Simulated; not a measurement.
# Dy4In2Ge5, PBE +U: a self-consistent calculation at fixed positions

Program: an electronic-structure code (development build), plane waves with its own PAW datasets. The cell is a crystal's, with a point defect. It was generated, and needn't be a real material.

## Input

Lengths are in Å, energies in eV and positions fractional. Keys for the starting density, mixing and convergence are left out.

```yaml
crystal:
  lattice:
    - [7.401005, 0.020481, 0.080421]
    - [0.020481, 7.438092, -0.069776]
    - [0.045957, -0.039874, 4.345424]
  atoms:
    - { symbol: Dy, position: [0.185146, 0.671715, 0.513378], spin: 5.0 }
    - { symbol: Dy, position: [0.336919, 0.167982, 0.501285], spin: 5.0 }
    - { symbol: Dy, position: [0.827236, 0.323151, 0.524863], spin: -5.0 }
    - { symbol: Dy, position: [0.664104, 0.816408, 0.487082], spin: -5.0 }
    - { symbol: In, position: [0.978601, 0.98287, 0.984568] }
    - { symbol: In, position: [0.515663, 0.477355, 0.995594] }
    - { symbol: Ge, position: [0.414162, 0.896873, 0.006641] }
    - { symbol: Ge, position: [0.122045, 0.397236, 0.013764] }
    - { symbol: Ge, position: [0.618176, 0.139411, 0.982254] }
    - { symbol: Ge, position: [0.899669, 0.622019, 0.978581] }
    - { symbol: Ge, position: [0.041964, 0.028823, 0.486476] }
kpoints:
  mp_grid: { grid: [3, 3, 4], shift: [0.0, 0.5, 0.5] }
magnetization:
  spin_polarized: true
scf:
  occupations: { method: fermi_dirac }
hamiltonian:
  pseudopotentials: { kind: paw }
  xc: pbe
  hubbard:
    sites: [{ species: Dy, l: f, u_eff: 5.88 }]
    projectors: all-electron-ortho-atomic
basis:
  ecutwfc: 420
```

## Result

- Free energy: -75092.6146 eV per cell, -6826.6013 eV per atom (its zero depends on the PAW datasets)
- Energy extrapolated to zero smearing: -75092.5515 eV per cell
- Valence electrons: 176
- k-points at the start of the run: 18
- Spin: collinear
- Total spin moment of the cell: about 0.1 μB

Electrons near each atom are the smooth valence density's integral over a sphere (radii in Å: Dy 1.40, In 1.40, Ge 1.40). The spheres may overlap, only waves up to 11 Å⁻¹ are summed, and the values aren't ionic charges. The spin moments are the program's own, from other spheres that don't overlap.

| Atom | Electrons | Spin moment, μB |
|---|---|---|
| Dy 1 | 17.72 | 5.06 |
| Dy 2 | 17.90 | 4.99 |
| Dy 3 | 17.79 | -5.03 |
| Dy 4 | 17.73 | -5.05 |
| In 5 | 11.90 | 0.00 |
| In 6 | 11.51 | 0.00 |
| Ge 7 | 13.11 | -0.01 |
| Ge 8 | 13.07 | 0.00 |
| Ge 9 | 13.20 | 0.01 |
| Ge 10 | 13.13 | 0.01 |
| Ge 11 | 13.86 | 0.00 |

Long-wave Fourier components of the smooth valence density, as its integral over the cell times exp(-iG·r), in electrons:

| h k l | d, Å | Re | Im |
|---|---|---|---|
| 0 1 0 | 7.437 | 11.5 | -3.20 |
| 1 0 0 | 7.400 | 8.56 | -0.51 |
| 1 1 0 | 5.261 | -9.31 | -0.30 |
| 1 -1 0 | 5.230 | -10.7 | -2.63 |
| 0 0 1 | 4.344 | -7.95 | 4.18 |
| 1 0 1 | 3.782 | -11.7 | 7.93 |
| 0 1 -1 | 3.782 | -13.0 | 2.64 |
| 0 1 1 | 3.721 | -9.90 | -1.70 |
| 0 2 0 | 3.719 | -1.76 | -2.33 |
| 1 0 -1 | 3.712 | -6.17 | 4.30 |
| 2 0 0 | 3.700 | 5.26 | -5.12 |
| 1 -1 1 | 3.389 | -2.17 | -6.20 |
| 1 1 1 | 3.353 | -7.65 | 14.5 |
| 1 1 -1 | 3.346 | -4.60 | 8.74 |

This state isn't known to be the ground state. An open f shell has many self-consistent states, and a run often ends in a higher one.
